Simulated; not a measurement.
# Sr2MoMgO6, PBE: a self-consistent calculation at fixed positions

Program: an electronic-structure code (development build), plane waves with its own PAW datasets. The cell is disordered. It was generated, and needn't be a real material.

## Input

Lengths are in Å, energies in eV and positions fractional. Keys for the starting density, mixing and convergence are left out.

```yaml
crystal:
  lattice:
    - [5.378896, -0.200396, 0.367472]
    - [-0.044966, 4.335578, 0.491479]
    - [0.78806, 0.517011, 5.807127]
  atoms:
    - { symbol: Sr, position: [0.844948, 0.261329, 0.683518] }
    - { symbol: Sr, position: [0.985037, 0.508519, 0.123777] }
    - { symbol: Mo, position: [0.380821, 0.618424, 0.675791] }
    - { symbol: Mg, position: [0.28984, 0.95276, 0.28078] }
    - { symbol: O, position: [0.652677, 0.931293, 0.069701] }
    - { symbol: O, position: [0.26776, 0.368124, 0.414721] }
    - { symbol: O, position: [0.466762, 0.306792, 0.987849] }
    - { symbol: O, position: [0.887403, 0.960633, 0.365686] }
    - { symbol: O, position: [0.324159, 0.992799, 0.89101] }
    - { symbol: O, position: [0.69717, 0.710421, 0.862015] }
kpoints:
  mp_grid: { grid: [4, 4, 3], shift: [0.0, 0.0, 0.5] }
magnetization:
  spin_polarized: false
scf:
  occupations: { method: fermi_dirac }
  lower_state_search: "off"
hamiltonian:
  pseudopotentials: { kind: paw }
  xc: pbe
basis:
  ecutwfc: 420
```

## Result

- Free energy: -17365.3864 eV per cell, -1736.5386 eV per atom (its zero depends on the PAW datasets)
- Energy extrapolated to zero smearing: -17365.2558 eV per cell
- Valence electrons: 80
- k-points at the start of the run: 26
- Spin: not polarised

Electrons near each atom are the smooth valence density's integral over a sphere (radii in Å: Sr 1.40, Mo 1.40, Mg 1.40, O 0.95). The spheres may overlap, only waves up to 11 Å⁻¹ are summed, and the values aren't ionic charges.

| Atom | Electrons |
|---|---|
| Sr 1 | 8.25 |
| Sr 2 | 8.20 |
| Mo 3 | 12.45 |
| Mg 4 | 9.43 |
| O 5 | 5.49 |
| O 6 | 5.60 |
| O 7 | 5.51 |
| O 8 | 5.55 |
| O 9 | 5.51 |
| O 10 | 5.55 |

Long-wave Fourier components of the smooth valence density, as its integral over the cell times exp(-iG·r), in electrons:

| h k l | d, Å | Re | Im |
|---|---|---|---|
| 0 0 1 | 5.640 | 5.32 | 2.08 |
| 1 0 0 | 5.271 | -7.72 | -7.37 |
| 1 0 1 | 4.330 | -11.0 | -3.10 |
| 0 1 0 | 4.264 | 1.77 | 3.11 |
| 0 1 1 | 3.806 | 1.25 | -9.27 |
| 1 0 -1 | 3.502 | -1.30 | 15.9 |
| 1 -1 0 | 3.456 | -0.70 | 6.14 |
| 1 1 1 | 3.191 | -9.41 | 9.94 |
| 1 1 0 | 3.190 | -1.80 | -2.95 |
| 0 1 -1 | 3.103 | 3.90 | 12.5 |
| 1 -1 -1 | 2.990 | 3.78 | -11.0 |
| 1 -1 1 | 2.905 | -12.1 | -8.46 |
| 0 0 2 | 2.820 | -5.12 | 3.08 |
| 1 0 2 | 2.736 | 2.08 | 2.78 |

This state isn't known to be the ground state.
